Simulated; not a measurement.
# Ti2O2, PBE +U with spin-orbit coupling: a self-consistent calculation at fixed positions

Program: an electronic-structure code (development build), plane waves with its own PAW datasets. The cell is a known structure type with other elements put in, at an estimated volume. It was generated, and needn't be a real material.

## Input

Lengths are in Å, energies in eV and positions fractional. Keys for the starting density, mixing and convergence are left out.

```yaml
crystal:
  lattice:
    - [2.086405, 2.086405, 4.17281]
    - [-2.086405, 2.086405, 0.0]
    - [2.086405, 2.086405, 0.0]
  atoms:
    - { symbol: Ti, position: [0.0, 0.0, 0.0], spin: 1, spin_axis: [1.0, 0.0, 0.0] }
    - { symbol: Ti, position: [0.5, 0.5, 0.0], spin: 1, spin_axis: [-0.5, 0.86602, 0.0] }
    - { symbol: O, position: [0.0, 0.5, 0.5] }
    - { symbol: O, position: [0.5, 0.0, 0.5] }
kpoints:
  mp_grid: { grid: [4, 6, 7], shift: [0.5, 0.5, 0.0] }
magnetization:
  noncollinear: true
  spin_orbit: true
scf:
  occupations: { method: fermi_dirac }
hamiltonian:
  pseudopotentials: { kind: paw_fr }
  xc: pbe
  hubbard:
    projectors: all-electron-ortho-atomic
    sites: [{ species: Ti, l: d, u_eff: 6.38 }]
basis:
  ecutwfc: 420
```

## Result

- Free energy: -6129.8863 eV per cell, -1532.4716 eV per atom (its zero depends on the PAW datasets)
- Energy extrapolated to zero smearing: -6129.8863 eV per cell
- Valence electrons: 36
- k-points at the start of the run: 84
- Spin: spinor wavefunctions
- Total spin moment of the cell: about (0.0, 0.0, 0.0) μB

Electrons near each atom are the smooth valence density's integral over a sphere (radii in Å: Ti 1.40, O 0.95). The spheres may overlap, only waves up to 11 Å⁻¹ are summed, and the values aren't ionic charges. The spin moments are the program's own, under a smooth weight round each atom that overlaps its neighbours', so an atom can show some of a neighbour's spin and they needn't add up to the total.

| Atom | Electrons | Spin moment (x, y, z), μB |
|---|---|---|
| Ti 1 | 11.72 | 1.02, -0.97, 0.13 |
| Ti 2 | 11.72 | -1.02, 0.97, -0.13 |
| O 3 | 5.95 | 0.08, -0.07, 0.01 |
| O 4 | 5.95 | -0.08, 0.08, -0.01 |

Eigenvalues of the Hubbard occupation matrices (spin and orbital together):

- Ti 1 3d: 0.05 0.07 0.07 0.08 0.13 0.13 0.14 0.14 0.95 0.96
- Ti 2 3d: 0.05 0.07 0.07 0.08 0.13 0.13 0.14 0.14 0.95 0.96

Long-wave Fourier components of the smooth valence density, as its integral over the cell times exp(-iG·r), in electrons:

| h k l | d, Å | Re | Im |
|---|---|---|---|
| 0 0 1 | 2.409 | 4.73 | 0.00 |
| 1 1 0 | 2.409 | 4.54 | 0.00 |
| 1 -1 0 | 2.409 | 4.54 | 0.00 |
| 2 0 1 | 2.409 | 4.50 | 0.00 |
| 1 1 1 | 2.086 | 17.1 | 0.00 |
| 1 -1 1 | 2.086 | 17.1 | 0.00 |
| 2 0 0 | 2.086 | 16.8 | 0.00 |
| 0 2 0 | 1.475 | 9.21 | 0.00 |
| 1 1 -1 | 1.475 | 9.68 | 0.00 |
| 1 -1 -1 | 1.475 | 9.68 | 0.00 |
| 2 0 2 | 1.475 | 9.55 | 0.00 |
| 3 1 1 | 1.475 | 9.15 | 0.00 |
| 3 -1 1 | 1.475 | 9.15 | 0.00 |
| 0 2 1 | 1.258 | 1.67 | 0.00 |

This state isn't known to be the ground state.
